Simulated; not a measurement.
# Co2Cl4SnNbRh, r2SCAN: a self-consistent calculation at fixed positions

Program: an electronic-structure code (development build), plane waves with its own PAW datasets. The cell is a stack of two films. It was generated, and needn't be a real material.

## Input

Lengths are in Å, energies in eV and positions fractional. Keys for the starting density, mixing and convergence are left out.

```yaml
crystal:
  lattice:
    - [5.205295, -0.020889, -0.015951]
    - [0.017341, -4.272488, 0.065456]
    - [-0.03211, -0.15873, 10.568794]
  atoms:
    - { symbol: Co, position: [0.155768, 0.81114, 0.386296] }
    - { symbol: Co, position: [0.648346, 0.271646, 0.074598] }
    - { symbol: Cl, position: [0.411408, 0.821435, 0.566975] }
    - { symbol: Cl, position: [0.350584, 0.305546, 0.257866] }
    - { symbol: Cl, position: [0.86807, 0.792837, 0.206378] }
    - { symbol: Cl, position: [0.907142, 0.30174, 0.513225] }
    - { symbol: Sn, position: [0.540075, 0.269596, 0.741342] }
    - { symbol: Nb, position: [0.037195, 0.287826, 0.886463] }
    - { symbol: Rh, position: [0.508007, 0.772978, 0.888713] }
kpoints:
  mp_grid: { grid: [4, 4, 2], shift: [0.0, 0.5, 0.5] }
magnetization:
  spin_polarized: false
scf:
  occupations: { method: fermi_dirac }
  lower_state_search: "off"
hamiltonian:
  pseudopotentials: { kind: paw }
  xc: r2scan
basis:
  ecutwfc: 500
```

## Result

- Free energy: -31610.3410 eV per cell, -3512.2601 eV per atom (its zero depends on the PAW datasets)
- Energy extrapolated to zero smearing: -31610.1498 eV per cell
- Valence electrons: 106
- k-points at the start of the run: 16
- Spin: not polarised

Electrons near each atom are the smooth valence density's integral over a sphere (radii in Å: Co 1.39, Cl 1.28, Sn 1.40, Nb 1.40, Rh 1.40). The spheres may overlap, only waves up to 11 Å⁻¹ are summed, and the values aren't ionic charges.

| Atom | Electrons |
|---|---|
| Co 1 | 15.90 |
| Co 2 | 15.94 |
| Cl 3 | 6.19 |
| Cl 4 | 6.13 |
| Cl 5 | 6.14 |
| Cl 6 | 6.10 |
| Sn 7 | 12.15 |
| Nb 8 | 10.77 |
| Rh 9 | 16.00 |

Long-wave Fourier components of the smooth valence density, as its integral over the cell times exp(-iG·r), in electrons:

| h k l | d, Å | Re | Im |
|---|---|---|---|
| 0 0 1 | 10.565 | 12.0 | 3.60 |
| 0 0 2 | 5.282 | 2.73 | 18.4 |
| 1 0 0 | 5.205 | -15.8 | 0.72 |
| 1 0 -1 | 4.681 | -12.5 | 35.9 |
| 1 0 1 | 4.658 | -20.2 | 2.85 |
| 0 1 0 | 4.271 | 2.15 | -6.79 |
| 0 1 1 | 4.002 | 2.13 | -19.0 |
| 0 1 -1 | 3.918 | -13.3 | -13.3 |
| 1 0 -2 | 3.719 | -16.5 | -6.55 |
| 1 0 2 | 3.696 | 27.6 | 14.8 |
| 0 0 3 | 3.522 | -7.37 | -4.34 |
| 0 1 2 | 3.372 | -22.0 | 7.17 |
| 1 1 0 | 3.315 | 19.1 | -1.90 |
| 1 -1 0 | 3.288 | -18.1 | -8.18 |

This state isn't known to be the ground state.
